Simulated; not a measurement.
# GdC3O3, a composed functional: a self-consistent calculation at fixed positions

Program: an electronic-structure code (development build), plane waves with its own PAW datasets. The system is an isolated atom, molecule or cluster in a periodic box.

## Input

Lengths are in Å, energies in eV and positions fractional. Keys for the starting density, mixing and convergence are left out.

```yaml
crystal:
  lattice:
    - [13.087821, 0.0, 0.0]
    - [0.0, 14.067713, 0.0]
    - [0.0, 0.0, 13.583107]
  atoms:
    - { symbol: Gd, position: [0.457414016, 0.484613506, 0.504445638] }
    - { symbol: C, position: [0.561937469, 0.367573275, 0.381561394] }
    - { symbol: O, position: [0.601048768, 0.319168139, 0.330555124] }
    - { symbol: C, position: [0.378937325, 0.6169706, 0.400084844] }
    - { symbol: O, position: [0.343064419, 0.680831861, 0.344254925] }
    - { symbol: C, position: [0.597779125, 0.559779403, 0.612925477] }
    - { symbol: O, position: [0.656935581, 0.592328529, 0.669444876] }
kpoints:
  mp_grid: { grid: [1, 1, 1], shift: [0.0, 0.0, 0.0] }
magnetization:
  spin_polarized: false
scf:
  occupations: { method: fermi_dirac, width: 0.0176 }
hamiltonian:
  pseudopotentials: { kind: paw }
  xc: { exchange: r2scan, correlation: pbesol }
basis:
  ecutwfc: 500
```

## Result

- Free energy: -11809.1794 eV per cell, -1687.0256 eV per atom (its zero depends on the PAW datasets)
- Energy extrapolated to zero smearing: -11809.1772 eV per cell
- Valence electrons: 48
- k-points at the start of the run: 1
- Spin: not polarised

Electrons near each atom are the smooth valence density's integral over a sphere (radii in Å: Gd 1.40, C 1.06, O 0.95). The spheres may overlap, only waves up to 11 Å⁻¹ are summed, and the values aren't ionic charges.

| Atom | Electrons |
|---|---|
| Gd 1 | 15.88 |
| C 2 | 5.01 |
| O 3 | 6.11 |
| C 4 | 4.19 |
| O 5 | 5.81 |
| C 6 | 4.57 |
| O 7 | 5.95 |

Long-wave Fourier components of the smooth valence density, as its integral over the cell times exp(-iG·r), in electrons:

| h k l | d, Å | Re | Im |
|---|---|---|---|
| 0 1 0 | 14.068 | -36.2 | 3.10 |
| 0 0 1 | 13.583 | -35.2 | -6.95 |
| 1 0 0 | 13.088 | -37.4 | 0.17 |
| 0 1 1 | 9.771 | 24.1 | -1.04 |
| 0 1 -1 | 9.771 | 32.6 | -2.15 |
| 1 1 0 | 9.582 | 35.9 | 0.20 |
| 1 -1 0 | 9.582 | 22.6 | -0.84 |
| 1 0 1 | 9.425 | 21.4 | 7.89 |
| 1 0 -1 | 9.425 | 36.2 | -3.17 |
| 1 1 1 | 7.830 | -17.9 | -14.3 |
| 1 1 -1 | 7.830 | -37.6 | 9.41 |
| 1 -1 1 | 7.830 | -18.4 | 8.52 |
| 1 -1 -1 | 7.830 | -21.6 | -11.4 |
| 0 2 0 | 7.034 | 13.0 | -4.93 |

This state isn't known to be the ground state.
